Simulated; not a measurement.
# Ge8Ca4Be8, r2SCAN: a self-consistent calculation at fixed positions

Program: an electronic-structure code (development build), plane waves with its own PAW datasets. The cell is strained, with displaced atoms. It was generated, and needn't be a real material.

## Input

Lengths are in Å, energies in eV and positions fractional. Keys for the starting density, mixing and convergence are left out.

```yaml
crystal:
  lattice:
    - [7.87158, -0.260764, -0.123224]
    - [-0.130382, 4.12278, 0.157915]
    - [3.783752, 0.259299, 10.305684]
  atoms:
    - { symbol: Ge, position: [0.459208, 0.254208, 0.368182] }
    - { symbol: Ge, position: [0.954559, 0.264714, 0.370697] }
    - { symbol: Ge, position: [0.059995, 0.749652, 0.622872] }
    - { symbol: Ge, position: [0.565338, 0.746193, 0.630262] }
    - { symbol: Ca, position: [0.251639, 0.272232, 0.745454] }
    - { symbol: Ca, position: [0.78302, 0.259354, 0.745983] }
    - { symbol: Ca, position: [0.273008, 0.724078, 0.24528] }
    - { symbol: Ca, position: [0.729356, 0.767058, 0.238814] }
    - { symbol: Be, position: [0.087012, 0.280473, 0.120089] }
    - { symbol: Be, position: [0.545385, 0.269633, 0.089694] }
    - { symbol: Be, position: [0.4311, 0.762202, 0.896781] }
    - { symbol: Be, position: [0.925113, 0.735035, 0.897355] }
    - { symbol: Ge, position: [0.368353, 0.244628, 0.011563] }
    - { symbol: Ge, position: [0.862847, 0.267303, 0.981717] }
    - { symbol: Ge, position: [0.121131, 0.7826, 0.994269] }
    - { symbol: Ge, position: [0.600835, 0.736886, 0.01781] }
    - { symbol: Be, position: [0.132426, 0.295302, 0.502394] }
    - { symbol: Be, position: [0.587933, 0.243929, 0.492903] }
    - { symbol: Be, position: [0.387621, 0.767285, 0.495136] }
    - { symbol: Be, position: [0.923848, 0.771021, 0.488659] }
kpoints:
  mp_grid: { grid: [3, 5, 2], shift: [0.5, 0.0, 0.0] }
magnetization:
  spin_polarized: false
scf:
  occupations: { method: fermi_dirac }
  lower_state_search: "off"
hamiltonian:
  pseudopotentials: { kind: paw }
  xc: r2scan
basis:
  ecutwfc: 500
```

## Result

- Free energy: -42456.9079 eV per cell, -2122.8454 eV per atom (its zero depends on the PAW datasets)
- Energy extrapolated to zero smearing: -42456.8393 eV per cell
- Valence electrons: 168
- k-points at the start of the run: 16
- Spin: not polarised

Electrons near each atom are the smooth valence density's integral over a sphere (radii in Å: Ge 1.40, Ca 1.40, Be 1.31). The spheres may overlap, only waves up to 11 Å⁻¹ are summed, and the values aren't ionic charges.

| Atom | Electrons |
|---|---|
| Ge 1 | 13.31 |
| Ge 2 | 13.06 |
| Ge 3 | 13.25 |
| Ge 4 | 12.98 |
| Ca 5 | 8.44 |
| Ca 6 | 8.47 |
| Ca 7 | 8.50 |
| Ca 8 | 8.43 |
| Be 9 | 1.91 |
| Be 10 | 2.71 |
| Be 11 | 1.99 |
| Be 12 | 2.21 |
| Ge 13 | 13.49 |
| Ge 14 | 13.19 |
| Ge 15 | 13.17 |
| Ge 16 | 13.37 |
| Be 17 | 1.83 |
| Be 18 | 2.03 |
| Be 19 | 1.82 |
| Be 20 | 1.92 |

Long-wave Fourier components of the smooth valence density, as its integral over the cell times exp(-iG·r), in electrons:

| h k l | d, Å | Re | Im |
|---|---|---|---|
| 0 0 1 | 10.342 | 15.3 | -1.18 |
| 1 0 0 | 7.411 | -2.32 | -1.37 |
| 1 0 1 | 7.281 | -3.37 | 6.44 |
| 1 0 -1 | 5.252 | -1.32 | -7.11 |
| 0 0 2 | 5.171 | 20.9 | -2.91 |
| 1 0 2 | 5.115 | -0.89 | 3.96 |
| 0 1 0 | 4.108 | -3.33 | -0.18 |
| 2 0 1 | 3.929 | -8.17 | 0.35 |
| 0 1 1 | 3.919 | -4.97 | 0.41 |
| 1 -1 0 | 3.732 | -0.25 | 1.96 |
| 0 1 -1 | 3.724 | 7.78 | 0.43 |
| 2 0 0 | 3.706 | 13.4 | -0.80 |
| 1 0 -2 | 3.701 | 1.20 | -6.48 |
| 2 0 2 | 3.640 | -5.44 | 1.22 |

This state isn't known to be the ground state.
